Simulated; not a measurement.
# NNb, a composed functional: a self-consistent calculation at fixed positions

Program: an electronic-structure code (development build), plane waves with its own PAW datasets. The cell is a crystal's, with a point defect. It was generated, and needn't be a real material.

## Input

Lengths are in Å, energies in eV and positions fractional. Keys for the starting density, mixing and convergence are left out.

```yaml
crystal:
  lattice:
    - [0.10985, 2.411524, 2.436943]
    - [2.403891, 0.125943, 2.42085]
    - [2.387271, 2.378811, 0.142563]
  atoms:
    - { symbol: "N", position: [0.034035, 0.001916, 0.9706] }
    - { symbol: Nb, position: [0.397276, 0.570954, 0.530264] }
kpoints:
  mp_grid: { grid: [4, 4, 4], shift: [0, 0, 0] }
magnetization:
  spin_polarized: false
scf:
  occupations: { method: gaussian, width: 0.1799 }
hamiltonian:
  pseudopotentials: { kind: paw }
  xc:
    exchange: pbe
    correlation: pbe
    exx: { coeff: 0.283, omega: 0.158 }
basis:
  ecutwfc: 420
```

## Result

The hybrid ran on the mesh above. Its free energy and density were then corrected to a 7×7×7 mesh, by adding the change that a PBE run showed between the two meshes.

- Free energy: -4939.4200 eV per cell, -2469.7100 eV per atom (its zero depends on the PAW datasets)
- Valence electrons: 18
- k-points at the start of the run: 36
- Spin: not polarised

Electrons near each atom are the smooth valence density's integral over a sphere (radii in Å: N 1.02, Nb 1.40). The spheres may overlap, only waves up to 11 Å⁻¹ are summed, and the values aren't ionic charges.

| Atom | Electrons |
|---|---|
| N 1 | 4.91 |
| Nb 2 | 11.32 |

Long-wave Fourier components of the smooth valence density, as its integral over the cell times exp(-iG·r), in electrons:

| h k l | d, Å | Re | Im |
|---|---|---|---|
| 1 1 1 | 2.851 | -3.06 | -0.21 |
| 1 0 0 | 2.680 | -1.65 | -4.24 |
| 0 1 0 | 2.655 | -2.13 | 2.50 |
| 0 0 1 | 2.631 | -2.62 | 1.67 |
| 1 1 0 | 2.351 | 7.32 | 0.38 |
| 0 1 1 | 2.337 | 6.43 | -2.41 |
| 1 0 1 | 2.327 | 6.87 | 2.03 |
| 2 1 1 | 1.711 | 3.54 | 1.21 |
| 1 2 1 | 1.702 | 3.77 | -1.14 |
| 1 1 2 | 1.681 | 3.81 | -0.24 |
| 1 -1 0 | 1.619 | 2.28 | 1.70 |
| 1 0 -1 | 1.616 | 2.67 | 1.14 |
| 0 1 -1 | 1.602 | 3.33 | -0.79 |
| 2 2 1 | 1.469 | -0.75 | -0.56 |

This state isn't known to be the ground state.
